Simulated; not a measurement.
# Al2HgS4Br3Mo, r2SCAN: a self-consistent calculation at fixed positions

Program: an electronic-structure code (development build), plane waves with its own PAW datasets. The cell is a stack of two films. It was generated, and needn't be a real material.

## Input

Lengths are in Å, energies in eV and positions fractional. Keys for the starting density, mixing and convergence are left out.

```yaml
crystal:
  lattice:
    - [5.225424, -0.129207, -0.010094]
    - [-0.129207, 5.308663, -0.148013]
    - [-0.021321, -0.312633, 11.105456]
  atoms:
    - { symbol: Al, position: [0.708584, 0.467583, 0.188329] }
    - { symbol: Hg, position: [0.167692, 0.996066, 0.201731] }
    - { symbol: Al, position: [0.223792, 0.493394, 0.418773] }
    - { symbol: S, position: [0.414041, 0.280374, 0.054624] }
    - { symbol: S, position: [0.923372, 0.240088, 0.339093] }
    - { symbol: S, position: [0.940946, 0.676033, 0.048999] }
    - { symbol: S, position: [0.436775, 0.726514, 0.312274] }
    - { symbol: Br, position: [0.884186, 0.079775, 0.635178] }
    - { symbol: Br, position: [0.899346, 0.517133, 0.857007] }
    - { symbol: Br, position: [0.387725, 0.603964, 0.66699] }
    - { symbol: Mo, position: [0.942009, 0.599868, 0.645949] }
kpoints:
  mp_grid: { grid: [4, 4, 2], shift: [0.5, 0.5, 0.0] }
magnetization:
  spin_polarized: false
scf:
  occupations: { method: fermi_dirac }
  lower_state_search: "off"
hamiltonian:
  pseudopotentials: { kind: paw }
  xc: r2scan
basis:
  ecutwfc: 500
```

## Result

- Free energy: -31878.8053 eV per cell, -2898.0732 eV per atom (its zero depends on the PAW datasets)
- Energy extrapolated to zero smearing: -31878.6852 eV per cell
- Valence electrons: 85
- k-points at the start of the run: 16
- Spin: not polarised

Electrons near each atom are the smooth valence density's integral over a sphere (radii in Å: Al 1.40, Hg 1.40, S 1.32, Br 1.40, Mo 1.40). The spheres may overlap, only waves up to 11 Å⁻¹ are summed, and the values aren't ionic charges.

| Atom | Electrons |
|---|---|
| Al 1 | 2.20 |
| Hg 2 | 18.71 |
| Al 3 | 2.38 |
| S 4 | 5.23 |
| S 5 | 5.51 |
| S 6 | 5.40 |
| S 7 | 5.56 |
| Br 8 | 6.12 |
| Br 9 | 6.24 |
| Br 10 | 6.22 |
| Mo 11 | 12.53 |

Long-wave Fourier components of the smooth valence density, as its integral over the cell times exp(-iG·r), in electrons:

| h k l | d, Å | Re | Im |
|---|---|---|---|
| 0 0 1 | 11.092 | -1.42 | -9.37 |
| 0 0 2 | 5.546 | -19.7 | -23.5 |
| 0 1 0 | 5.298 | -3.38 | 7.29 |
| 1 0 0 | 5.221 | 22.8 | -7.93 |
| 0 1 -1 | 4.888 | 10.5 | 20.0 |
| 1 0 -1 | 4.734 | 15.4 | -8.20 |
| 1 0 1 | 4.713 | -20.5 | -1.13 |
| 0 1 1 | 4.679 | -1.59 | -25.9 |
| 0 1 -2 | 3.943 | -15.0 | 0.86 |
| 1 -1 0 | 3.813 | 0.50 | -14.8 |
| 1 0 -2 | 3.813 | -0.68 | 17.9 |
| 1 0 2 | 3.790 | -11.9 | 0.03 |
| 0 1 2 | 3.728 | -3.87 | -8.07 |
| 0 0 3 | 3.697 | 10.4 | 10.6 |

This state isn't known to be the ground state.
